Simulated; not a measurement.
# Zn4Ge2O10, a composed functional: a self-consistent calculation at fixed positions

Program: an electronic-structure code (development build), plane waves with its own PAW datasets. The cell is a known structure type with other elements put in, then strained and with its atoms displaced. It was generated, and needn't be a real material.

## Input

Lengths are in Å, energies in eV and positions fractional. Keys for the starting density, mixing and convergence are left out.

```yaml
crystal:
  lattice:
    - [-0.057148, -0.013344, 4.992931]
    - [3.942154, -5.231556, 2.464128]
    - [3.940609, 5.186464, -2.557042]
  atoms:
    - { symbol: Zn, position: [0.876988, 0.379479, 0.049297] }
    - { symbol: Zn, position: [0.194848, 0.638853, 0.95422] }
    - { symbol: Zn, position: [0.87988, 0.953004, 0.644629] }
    - { symbol: Zn, position: [0.199766, 0.040911, 0.363428] }
    - { symbol: Ge, position: [0.389818, 0.135294, 0.858556] }
    - { symbol: Ge, position: [0.691276, 0.851263, 0.148728] }
    - { symbol: O, position: [0.186416, 0.376683, 0.955468] }
    - { symbol: O, position: [0.607398, 0.632482, 0.048812] }
    - { symbol: O, position: [0.195072, 0.048427, 0.62901] }
    - { symbol: O, position: [0.614896, 0.964873, 0.380702] }
    - { symbol: O, position: [0.688945, 0.164845, 0.84271] }
    - { symbol: O, position: [0.998878, 0.852906, 0.155277] }
    - { symbol: O, position: [0.006088, 0.320378, 0.310019] }
    - { symbol: O, position: [0.992597, 0.681924, 0.678832] }
    - { symbol: O, position: [0.447907, 0.988125, 0.002142] }
    - { symbol: O, position: [0.519504, 0.50196, 0.497247] }
kpoints:
  mp_grid: { grid: [4, 3, 3], shift: [0.0, 0.5, 0.5] }
magnetization:
  spin_polarized: false
scf:
  occupations: { method: fermi_dirac }
  lower_state_search: "off"
hamiltonian:
  pseudopotentials: { kind: paw }
  xc:
    exchange: { pbe: { weight: 1.0, kappa: 1.067, mu: 0.1908 } }
    correlation: pbesol
basis:
  ecutwfc: 420
```

## Result

- Free energy: -27489.7194 eV per cell, -1718.1075 eV per atom (its zero depends on the PAW datasets)
- Energy extrapolated to zero smearing: -27489.5050 eV per cell
- Valence electrons: 136
- k-points at the start of the run: 19
- Spin: not polarised

Electrons near each atom are the smooth valence density's integral over a sphere (radii in Å: Zn 1.40, Ge 1.40, O 0.95). The spheres may overlap, only waves up to 11 Å⁻¹ are summed, and the values aren't ionic charges.

| Atom | Electrons |
|---|---|
| Zn 1 | 12.55 |
| Zn 2 | 12.29 |
| Zn 3 | 12.38 |
| Zn 4 | 12.36 |
| Ge 5 | 17.31 |
| Ge 6 | 17.99 |
| O 7 | 5.90 |
| O 8 | 6.04 |
| O 9 | 6.02 |
| O 10 | 5.94 |
| O 11 | 5.95 |
| O 12 | 6.10 |
| O 13 | 5.45 |
| O 14 | 5.47 |
| O 15 | 6.24 |
| O 16 | 5.08 |

Long-wave Fourier components of the smooth valence density, as its integral over the cell times exp(-iG·r), in electrons:

| h k l | d, Å | Re | Im |
|---|---|---|---|
| 0 1 0 | 6.317 | 26.1 | 1.81 |
| 0 0 1 | 6.248 | 26.6 | -0.40 |
| 0 1 -1 | 5.202 | -24.2 | 0.10 |
| 1 1 -1 | 4.511 | 5.58 | -2.51 |
| 1 0 0 | 4.491 | 7.25 | -0.81 |
| 1 0 -1 | 4.262 | -16.9 | 2.45 |
| 1 1 0 | 4.173 | -18.8 | 1.75 |
| 0 1 1 | 3.940 | -6.51 | 1.86 |
| 1 -1 0 | 3.299 | 1.69 | -1.65 |
| 1 1 -2 | 3.295 | 0.95 | -1.36 |
| 1 2 -1 | 3.272 | 0.66 | 1.73 |
| 1 0 1 | 3.238 | 2.86 | -0.33 |
| 0 2 -1 | 3.188 | -45.5 | 1.22 |
| 0 1 -2 | 3.161 | -47.1 | -0.36 |

This state isn't known to be the ground state.
